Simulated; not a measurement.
# C4B4Ho2, r2SCAN: a self-consistent calculation at fixed positions

Program: an electronic-structure code (development build), plane waves with its own PAW datasets. The cell is a known structure type with other elements put in, at an estimated volume. It was generated, and needn't be a real material.

## Input

Lengths are in Å, energies in eV and positions fractional. Keys for the starting density, mixing and convergence are left out.

```yaml
crystal:
  lattice:
    - [5.381846, 0.0, 0.0]
    - [0.0, 5.381846, 0.0]
    - [0.0, 0.0, 3.56842]
  atoms:
    - { symbol: C, position: [0.163, 0.663, 0.5] }
    - { symbol: C, position: [0.337, 0.163, 0.5] }
    - { symbol: C, position: [0.837, 0.337, 0.5] }
    - { symbol: C, position: [0.663, 0.837, 0.5] }
    - { symbol: B, position: [0.364, 0.864, 0.5] }
    - { symbol: B, position: [0.136, 0.364, 0.5] }
    - { symbol: B, position: [0.636, 0.136, 0.5] }
    - { symbol: B, position: [0.864, 0.636, 0.5] }
    - { symbol: Ho, position: [0.0, 0.0, 0.0] }
    - { symbol: Ho, position: [0.5, 0.5, 0.0] }
kpoints:
  mp_grid: { grid: [4, 4, 5], shift: [0.0, 0.0, 0.5] }
magnetization:
  spin_polarized: false
scf:
  occupations: { method: fermi_dirac }
  lower_state_search: standard
hamiltonian:
  pseudopotentials: { kind: paw }
  xc: r2scan
basis:
  ecutwfc: 500
```

## Result

- Free energy: -24294.1750 eV per cell, -2429.4175 eV per atom (its zero depends on the PAW datasets)
- Energy extrapolated to zero smearing: -24293.8139 eV per cell
- Valence electrons: 70
- k-points at the start of the run: 42 (the crystal's symmetry wasn't imposed)
- Spin: not polarised

Electrons near each atom are the smooth valence density's integral over a sphere (radii in Å: C 1.06, B 1.15, Ho 1.40). The spheres may overlap, only waves up to 11 Å⁻¹ are summed, and the values aren't ionic charges.

| Atom | Electrons |
|---|---|
| C 1 | 4.32 |
| C 2 | 4.31 |
| C 3 | 4.32 |
| C 4 | 4.31 |
| B 5 | 3.76 |
| B 6 | 3.77 |
| B 7 | 3.76 |
| B 8 | 3.77 |
| Ho 9 | 19.01 |
| Ho 10 | 19.01 |

Long-wave Fourier components of the smooth valence density, as its integral over the cell times exp(-iG·r), in electrons:

| h k l | d, Å | Re | Im |
|---|---|---|---|
| 1 1 0 | 3.805 | 24.9 | 0.00 |
| 1 -1 0 | 3.805 | 24.9 | 0.00 |
| 0 0 1 | 3.568 | 12.0 | 0.00 |
| 0 2 0 | 2.691 | 20.2 | 0.00 |
| 2 0 0 | 2.691 | 20.2 | 0.00 |
| 1 1 1 | 2.603 | 28.5 | 0.00 |
| 1 1 -1 | 2.603 | 28.5 | 0.00 |
| 1 -1 1 | 2.603 | 28.5 | 0.00 |
| 1 -1 -1 | 2.603 | 28.5 | 0.00 |
| 1 2 0 | 2.407 | -2.94 | 0.00 |
| 1 -2 0 | 2.407 | 2.94 | 0.00 |
| 2 1 0 | 2.407 | 2.94 | 0.00 |
| 2 -1 0 | 2.407 | -2.94 | 0.00 |
| 0 2 1 | 2.148 | 23.7 | 0.00 |

This state isn't known to be the ground state.
